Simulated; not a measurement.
# B2YIr3, PBEsol: a self-consistent calculation at fixed positions

Program: an electronic-structure code (development build), plane waves with its own PAW datasets. The cell is strained, with displaced atoms. It was generated, and needn't be a real material.

## Input

Lengths are in Å, energies in eV and positions fractional. Keys for the starting density, mixing and convergence are left out.

```yaml
crystal:
  lattice:
    - [2.775532, 4.790159, 0.017214]
    - [2.777129, -4.791083, -0.011421]
    - [0.017702, -0.009446, -3.149349]
  atoms:
    - { symbol: B, position: [0.348409, 0.662671, 0.997532] }
    - { symbol: B, position: [0.66339, 0.314024, 0.974495] }
    - { symbol: "Y", position: [0.018588, 0.994662, 0.004382] }
    - { symbol: Ir, position: [0.502399, 0.969705, 0.507242] }
    - { symbol: Ir, position: [0.039413, 0.514176, 0.476208] }
    - { symbol: Ir, position: [0.477716, 0.467552, 0.510815] }
kpoints:
  mp_grid: { grid: [4, 4, 6], shift: [0.0, 0.5, 0.0] }
magnetization:
  spin_polarized: false
scf:
  occupations: { method: fermi_dirac, width: 0.0165 }
  lower_state_search: "off"
hamiltonian:
  pseudopotentials: { kind: paw }
  xc: pbesol
basis:
  ecutwfc: 420
```

## Result

- Free energy: -39500.7443 eV per cell, -6583.4574 eV per atom (its zero depends on the PAW datasets)
- Energy extrapolated to zero smearing: -39500.7427 eV per cell
- Valence electrons: 68
- k-points at the start of the run: 48
- Spin: not polarised

Electrons near each atom are the smooth valence density's integral over a sphere (radii in Å: B 1.15, Y 1.40, Ir 1.40). The spheres may overlap, only waves up to 11 Å⁻¹ are summed, and the values aren't ionic charges.

| Atom | Electrons |
|---|---|
| B 1 | 3.32 |
| B 2 | 2.85 |
| Y 3 | 8.91 |
| Ir 4 | 16.32 |
| Ir 5 | 16.27 |
| Ir 6 | 16.28 |

Long-wave Fourier components of the smooth valence density, as its integral over the cell times exp(-iG·r), in electrons:

| h k l | d, Å | Re | Im |
|---|---|---|---|
| 0 1 0 | 4.805 | -7.65 | 1.16 |
| 1 0 0 | 4.803 | -8.46 | -5.92 |
| 1 -1 0 | 4.791 | -7.52 | 3.12 |
| 0 0 1 | 3.149 | -22.6 | -0.25 |
| 1 1 0 | 2.776 | -2.19 | 4.20 |
| 1 -2 0 | 2.769 | -1.41 | 4.11 |
| 2 -1 0 | 2.768 | -1.90 | -0.63 |
| 0 1 1 | 2.642 | 12.3 | 0.36 |
| 1 -1 -1 | 2.639 | 11.3 | -4.33 |
| 1 0 1 | 2.635 | 11.7 | 0.18 |
| 1 0 -1 | 2.633 | 12.5 | 5.16 |
| 0 1 -1 | 2.626 | 11.5 | -1.43 |
| 1 -1 1 | 2.624 | 11.8 | -1.80 |
| 0 2 0 | 2.402 | 24.4 | 4.57 |

This state isn't known to be the ground state.
